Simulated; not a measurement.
# Cr4Cu2Rb2, PBE: a self-consistent calculation at fixed positions

Program: an electronic-structure code (development build), plane waves with its own PAW datasets. The cell is disordered. It was generated, and needn't be a real material.

## Input

Lengths are in Å, energies in eV and positions fractional. Keys for the starting density, mixing and convergence are left out.

```yaml
crystal:
  lattice:
    - [7.588381, 0.198943, 0.40776]
    - [-0.138363, 7.021853, -0.569257]
    - [-0.030308, -0.468151, 4.700831]
  atoms:
    - { symbol: Cr, position: [0.878739, 0.402219, 0.614112] }
    - { symbol: Cr, position: [0.450517, 0.120655, 0.677867] }
    - { symbol: Cr, position: [0.065188, 0.525693, 0.133] }
    - { symbol: Cr, position: [0.676395, 0.316537, 0.106957] }
    - { symbol: Cu, position: [0.013375, 0.042161, 0.75544] }
    - { symbol: Cu, position: [0.257635, 0.197308, 0.21238] }
    - { symbol: Rb, position: [0.733594, 0.8522, 0.195572] }
    - { symbol: Rb, position: [0.395687, 0.597577, 0.656897] }
kpoints:
  mp_grid: { grid: [3, 3, 4], shift: [0.0, 0.5, 0.0] }
magnetization:
  spin_polarized: false
scf:
  occupations: { method: fermi_dirac }
  lower_state_search: "off"
hamiltonian:
  pseudopotentials: { kind: paw }
  xc: pbe
basis:
  ecutwfc: 420
```

## Result

- Free energy: -33278.0150 eV per cell, -4159.7519 eV per atom (its zero depends on the PAW datasets)
- Energy extrapolated to zero smearing: -33277.5831 eV per cell
- Valence electrons: 112
- k-points at the start of the run: 19
- Spin: not polarised

Electrons near each atom are the smooth valence density's integral over a sphere (radii in Å: Cr 1.40, Cu 1.40, Rb 1.40). The spheres may overlap, only waves up to 11 Å⁻¹ are summed, and the values aren't ionic charges.

| Atom | Electrons |
|---|---|
| Cr 1 | 12.73 |
| Cr 2 | 12.71 |
| Cr 3 | 12.76 |
| Cr 4 | 12.74 |
| Cu 5 | 17.99 |
| Cu 6 | 18.09 |
| Rb 7 | 7.48 |
| Rb 8 | 7.47 |

Long-wave Fourier components of the smooth valence density, as its integral over the cell times exp(-iG·r), in electrons:

| h k l | d, Å | Re | Im |
|---|---|---|---|
| 1 0 0 | 7.594 | 13.5 | -5.14 |
| 0 1 0 | 6.932 | 2.50 | -37.4 |
| 1 1 0 | 5.146 | -10.7 | -6.60 |
| 1 -1 0 | 5.094 | 2.89 | -11.2 |
| 0 0 1 | 4.643 | 6.23 | 2.09 |
| 0 1 -1 | 4.224 | 1.15 | -18.4 |
| 1 0 1 | 4.044 | -1.28 | 5.66 |
| 1 0 -1 | 3.884 | 9.45 | -4.82 |
| 2 0 0 | 3.797 | 6.03 | 3.55 |
| 1 -1 1 | 3.748 | -0.84 | -3.03 |
| 1 1 -1 | 3.637 | -9.90 | -18.9 |
| 0 1 1 | 3.573 | -5.25 | 12.5 |
| 0 2 0 | 3.466 | 8.24 | -13.4 |
| 2 1 0 | 3.345 | 9.42 | 8.18 |

This state isn't known to be the ground state.
